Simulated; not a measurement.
# N4S4Sr2C4, a composed functional: a self-consistent calculation at fixed positions

Program: an electronic-structure code (development build), plane waves with its own PAW datasets. The cell is a slab in vacuum. It was generated, and needn't be a real material.

## Input

Lengths are in Å, energies in eV and positions fractional. Keys for the starting density, mixing and convergence are left out.

```yaml
crystal:
  lattice:
    - [6.118748, 0.0, 0.0]
    - [0.045728, -8.099443, 0.0]
    - [0.0, 0.0, 22.11990089]
  atoms:
    - { symbol: "N", position: [0.886948, 0.442896, 0.49966053] }
    - { symbol: "N", position: [0.066285, 0.036236, 0.52942233] }
    - { symbol: "N", position: [0.3376, 0.530441, 0.41344105] }
    - { symbol: "N", position: [0.176699, 0.955984, 0.38426935] }
    - { symbol: S, position: [0.463828, 0.327752, 0.55037089] }
    - { symbol: S, position: [0.664764, 0.171404, 0.3971906] }
    - { symbol: S, position: [0.133459, 0.651782, 0.61573065] }
    - { symbol: S, position: [0.537273, 0.829067, 0.5220169] }
    - { symbol: Sr, position: [0.200485, 0.242221, 0.42865916] }
    - { symbol: Sr, position: [0.046017, 0.736546, 0.48541901] }
    - { symbol: C, position: [0.714564, 0.411148, 0.51786285] }
    - { symbol: C, position: [0.038596, 0.099872, 0.58542219] }
    - { symbol: C, position: [0.503122, 0.616856, 0.40177588] }
    - { symbol: C, position: [0.581766, 0.892549, 0.58398455] }
kpoints:
  mp_grid: { grid: [3, 3, 1], shift: [0.0, 0.5, 0.0] }
magnetization:
  spin_polarized: false
scf:
  occupations: { method: fermi_dirac }
  lower_state_search: "off"
hamiltonian:
  pseudopotentials: { kind: paw }
  xc: { exchange: r2scan, correlation: pbe }
efield:
  axis: 3
  dipole_correction: true
  amplitude: 0.111
basis:
  ecutwfc: 500
```

## Result

- Free energy: -13264.2516 eV per cell, -947.4465 eV per atom (its zero depends on the PAW datasets)
- Energy extrapolated to zero smearing: -13263.9573 eV per cell
- Valence electrons: 80
- k-points at the start of the run: 5
- Spin: not polarised

Electrons near each atom are the smooth valence density's integral over a sphere (radii in Å: N 1.02, S 1.32, Sr 1.40, C 1.06). The spheres may overlap, only waves up to 11 Å⁻¹ are summed, and the values aren't ionic charges.

| Atom | Electrons |
|---|---|
| N 1 | 5.37 |
| N 2 | 4.98 |
| N 3 | 5.17 |
| N 4 | 4.20 |
| S 5 | 5.21 |
| S 6 | 4.92 |
| S 7 | 4.81 |
| S 8 | 5.86 |
| Sr 9 | 7.99 |
| Sr 10 | 7.95 |
| C 11 | 4.63 |
| C 12 | 3.75 |
| C 13 | 4.09 |
| C 14 | 3.76 |

Long-wave Fourier components of the smooth valence density, as the integral over the cell of the density times exp(-iG·r), in electrons:

| h k l | d, Å | Re | Im |
|---|---|---|---|
| 0 0 1 | 22.120 | -70.8 | -4.91 |
| 0 0 2 | 11.060 | 47.6 | 7.33 |
| 0 1 0 | 8.099 | -0.60 | -0.40 |
| 0 1 1 | 7.606 | -3.33 | 0.86 |
| 0 1 -1 | 7.606 | 5.65 | 0.10 |
| 0 0 3 | 7.373 | -20.4 | -5.98 |
| 0 1 2 | 6.535 | 4.11 | -2.36 |
| 0 1 -2 | 6.535 | -9.13 | 1.58 |
| 1 0 0 | 6.119 | 4.47 | -11.6 |
| 1 0 1 | 5.897 | -7.95 | 11.9 |
| 1 0 -1 | 5.897 | -1.14 | 6.47 |
| 0 0 4 | 5.530 | -0.31 | 1.35 |
| 0 1 3 | 5.452 | -1.63 | 4.22 |
| 0 1 -3 | 5.452 | 9.38 | -5.26 |

This state isn't known to be the ground state.
